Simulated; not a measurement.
# Yb4Ge6, PBE: a self-consistent calculation at fixed positions

Program: an electronic-structure code (development build), plane waves with its own PAW datasets. The cell is a known structure type with other elements put in, then strained and with its atoms displaced. It was generated, and needn't be a real material.

## Input

Lengths are in Å, energies in eV and positions fractional. Keys for the starting density, mixing and convergence are left out.

```yaml
crystal:
  lattice:
    - [-0.104825, 4.285908, 0.079818]
    - [5.345317, -2.270279, 0.057125]
    - [-0.847079, 1.987484, -9.14214]
  atoms:
    - { symbol: Yb, position: [0.18886, 0.26088, 0.878341] }
    - { symbol: Yb, position: [0.81974, 0.743519, 0.112272] }
    - { symbol: Ge, position: [0.335961, 0.269523, 0.552407] }
    - { symbol: Ge, position: [0.625853, 0.725445, 0.444636] }
    - { symbol: Ge, position: [0.493652, 0.848799, 0.905521] }
    - { symbol: Ge, position: [0.526454, 0.163951, 0.098957] }
    - { symbol: Ge, position: [0.317247, 0.87936, 0.347356] }
    - { symbol: Ge, position: [0.721255, 0.116059, 0.664764] }
    - { symbol: Yb, position: [0.996625, 0.710822, 0.670361] }
    - { symbol: Yb, position: [0.992667, 0.324645, 0.337653] }
kpoints:
  mp_grid: { grid: [5, 4, 2], shift: [0.0, 0.5, 0.0] }
magnetization:
  spin_polarized: false
scf:
  occupations: { method: fermi_dirac, width: 0.0113 }
  lower_state_search: "off"
hamiltonian:
  pseudopotentials: { kind: paw }
  xc: pbe
basis:
  ecutwfc: 420
```

## Result

- Free energy: -80953.8414 eV per cell, -8095.3841 eV per atom (its zero depends on the PAW datasets)
- Energy extrapolated to zero smearing: -80953.8389 eV per cell
- Valence electrons: 180
- k-points at the start of the run: 20
- Spin: not polarised

Electrons near each atom are the smooth valence density's integral over a sphere (radii in Å: Yb 1.40, Ge 1.40). The spheres may overlap, only waves up to 11 Å⁻¹ are summed, and the values aren't ionic charges.

| Atom | Electrons |
|---|---|
| Yb 1 | 22.12 |
| Yb 2 | 22.09 |
| Ge 3 | 13.13 |
| Ge 4 | 13.18 |
| Ge 5 | 13.16 |
| Ge 6 | 13.09 |
| Ge 7 | 13.15 |
| Ge 8 | 13.09 |
| Yb 9 | 22.15 |
| Yb 10 | 22.14 |

Long-wave Fourier components of the smooth valence density, as its integral over the cell times exp(-iG·r), in electrons:

| h k l | d, Å | Re | Im |
|---|---|---|---|
| 0 0 1 | 9.161 | -6.71 | 1.58 |
| 0 1 0 | 5.260 | 11.2 | 1.32 |
| 0 1 -1 | 4.785 | 5.48 | -4.02 |
| 0 0 2 | 4.580 | 1.03 | 2.09 |
| 0 1 1 | 4.366 | 13.9 | 3.98 |
| 1 -1 1 | 3.947 | 16.0 | 3.68 |
| 1 -1 0 | 3.940 | 6.25 | 2.52 |
| 1 0 0 | 3.868 | 10.6 | 1.40 |
| 1 0 1 | 3.753 | 3.43 | 5.81 |
| 0 1 -2 | 3.651 | -20.9 | 4.42 |
| 1 0 -1 | 3.400 | -20.9 | -0.47 |
| 1 -1 2 | 3.375 | -30.2 | -4.29 |
| 1 -1 -1 | 3.362 | 8.66 | -8.89 |
| 0 1 2 | 3.286 | 22.2 | -2.48 |

This state isn't known to be the ground state.
